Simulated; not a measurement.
# Hf4O8, a composed functional: a self-consistent calculation at fixed positions

Program: an electronic-structure code (development build), plane waves with its own PAW datasets. The cell is disordered. It was generated, and needn't be a real material.

## Input

Lengths are in Å, energies in eV and positions fractional. Keys for the starting density, mixing and convergence are left out.

```yaml
crystal:
  lattice:
    - [5.345477, -0.721726, -0.398532]
    - [0.360125, 5.043152, -0.614683]
    - [1.003512, 0.667071, 5.609533]
  atoms:
    - { symbol: Hf, position: [0.372054, 0.13859, 0.520816] }
    - { symbol: Hf, position: [0.364949, 0.635735, 0.838403] }
    - { symbol: Hf, position: [0.856323, 0.345372, 0.747533] }
    - { symbol: Hf, position: [0.899991, 0.166054, 0.245775] }
    - { symbol: O, position: [0.035319, 0.676602, 0.147607] }
    - { symbol: O, position: [0.508732, 0.601488, 0.402771] }
    - { symbol: O, position: [0.802527, 0.790407, 0.869745] }
    - { symbol: O, position: [0.294218, 0.198847, 0.012111] }
    - { symbol: O, position: [0.685, 0.716629, 0.153539] }
    - { symbol: O, position: [0.768626, 0.780513, 0.478442] }
    - { symbol: O, position: [0.191526, 0.539282, 0.397067] }
    - { symbol: O, position: [0.587982, 0.011021, 0.9946] }
kpoints:
  mp_grid: { grid: [4, 4, 3], shift: [0.0, 0.0, 0.0] }
magnetization:
  spin_polarized: false
scf:
  occupations: { method: fermi_dirac }
  lower_state_search: "off"
hamiltonian:
  pseudopotentials: { kind: paw }
  xc: { exchange: { pbe: 0.85, rpw86: 0.15 }, correlation: lda }
basis:
  ecutwfc: 420
```

## Result

- Free energy: -67851.9730 eV per cell, -5654.3311 eV per atom (its zero depends on the PAW datasets)
- Energy extrapolated to zero smearing: -67851.8344 eV per cell
- Valence electrons: 152
- k-points at the start of the run: 26
- Spin: not polarised

Electrons near each atom are the smooth valence density's integral over a sphere (radii in Å: Hf 1.40, O 0.95). The spheres may overlap, only waves up to 11 Å⁻¹ are summed, and the values aren't ionic charges.

| Atom | Electrons |
|---|---|
| Hf 1 | 23.83 |
| Hf 2 | 23.74 |
| Hf 3 | 23.86 |
| Hf 4 | 23.76 |
| O 5 | 5.47 |
| O 6 | 5.52 |
| O 7 | 5.55 |
| O 8 | 5.51 |
| O 9 | 5.51 |
| O 10 | 5.51 |
| O 11 | 5.49 |
| O 12 | 5.53 |

Long-wave Fourier components of the smooth valence density, as its integral over the cell times exp(-iG·r), in electrons:

| h k l | d, Å | Re | Im |
|---|---|---|---|
| 0 0 1 | 5.716 | -3.56 | 10.0 |
| 1 0 0 | 5.381 | -2.26 | 4.95 |
| 0 1 0 | 5.085 | -5.27 | -18.0 |
| 1 0 1 | 4.098 | 14.2 | -8.77 |
| 0 1 1 | 3.826 | -12.1 | -3.74 |
| 1 -1 0 | 3.801 | -9.58 | 24.1 |
| 0 1 -1 | 3.773 | -2.95 | 39.9 |
| 1 0 -1 | 3.760 | -1.30 | 23.7 |
| 1 1 0 | 3.600 | 4.09 | -14.3 |
| 1 -1 1 | 3.241 | 0.77 | 2.45 |
| 1 1 1 | 3.143 | 26.2 | 3.49 |
| 1 -1 -1 | 3.094 | -10.1 | 36.6 |
| 1 1 -1 | 2.957 | 5.00 | -0.69 |
| 0 0 2 | 2.858 | -12.2 | 14.1 |

This state isn't known to be the ground state.
